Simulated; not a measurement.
# Se2LiV, r2SCAN: a self-consistent calculation at fixed positions

Program: an electronic-structure code (development build), plane waves with its own PAW datasets. The cell is a known structure type with other elements put in, at an estimated volume. It was generated, and needn't be a real material.

## Input

Lengths are in Å, energies in eV and positions fractional. Keys for the starting density, mixing and convergence are left out.

```yaml
crystal:
  lattice:
    - [3.561655, 0.0, 0.0]
    - [-1.780828, 3.084488, 0.0]
    - [0.0, 0.0, 6.467413]
  atoms:
    - { symbol: Se, position: [0.3333, 0.6667, 0.235] }
    - { symbol: Se, position: [0.6667, 0.3333, 0.765] }
    - { symbol: Li, position: [0.0, 0.0, 0.5] }
    - { symbol: V, position: [0.0, 0.0, 0.0] }
kpoints:
  mp_grid: { grid: [6, 6, 3], shift: [0.0, 0.0, 0.5] }
magnetization:
  spin_polarized: false
scf:
  occupations: { method: gaussian, width: 0.0633 }
  lower_state_search: "off"
hamiltonian:
  pseudopotentials: { kind: paw }
  xc: r2scan
basis:
  ecutwfc: 500
```

## Result

- Free energy: -14082.3990 eV per cell, -3520.5997 eV per atom (its zero depends on the PAW datasets)
- Energy extrapolated to zero smearing: -14082.3983 eV per cell
- Valence electrons: 48
- k-points at the start of the run: 34
- Spin: not polarised

Electrons near each atom are the smooth valence density's integral over a sphere (radii in Å: Se 1.40, Li 1.40, V 1.40). The spheres may overlap, only waves up to 11 Å⁻¹ are summed, and the values aren't ionic charges.

| Atom | Electrons |
|---|---|
| Se 1 | 15.19 |
| Se 2 | 15.19 |
| Li 3 | 2.74 |
| V 4 | 12.12 |

Long-wave Fourier components of the smooth valence density, as its integral over the cell times exp(-iG·r), in electrons:

| h k l | d, Å | Re | Im |
|---|---|---|---|
| 0 0 1 | 6.467 | 11.7 | 0.00 |
| 0 0 2 | 3.234 | -11.9 | 0.00 |
| 0 1 0 | 3.084 | -0.78 | 0.00 |
| 1 0 0 | 3.084 | -0.78 | 0.00 |
| 1 -1 0 | 3.084 | -0.79 | 0.00 |
| 0 1 1 | 2.784 | 23.0 | 0.00 |
| 0 1 -1 | 2.784 | -12.8 | 0.00 |
| 1 0 1 | 2.784 | -12.8 | 0.00 |
| 1 0 -1 | 2.784 | 23.0 | 0.00 |
| 1 -1 1 | 2.784 | 23.0 | 0.00 |
| 1 -1 -1 | 2.784 | -12.8 | 0.00 |
| 0 1 2 | 2.232 | 19.2 | 0.00 |
| 0 1 -2 | 2.232 | 13.6 | 0.00 |
| 1 0 2 | 2.232 | 13.6 | 0.00 |

This state isn't known to be the ground state.
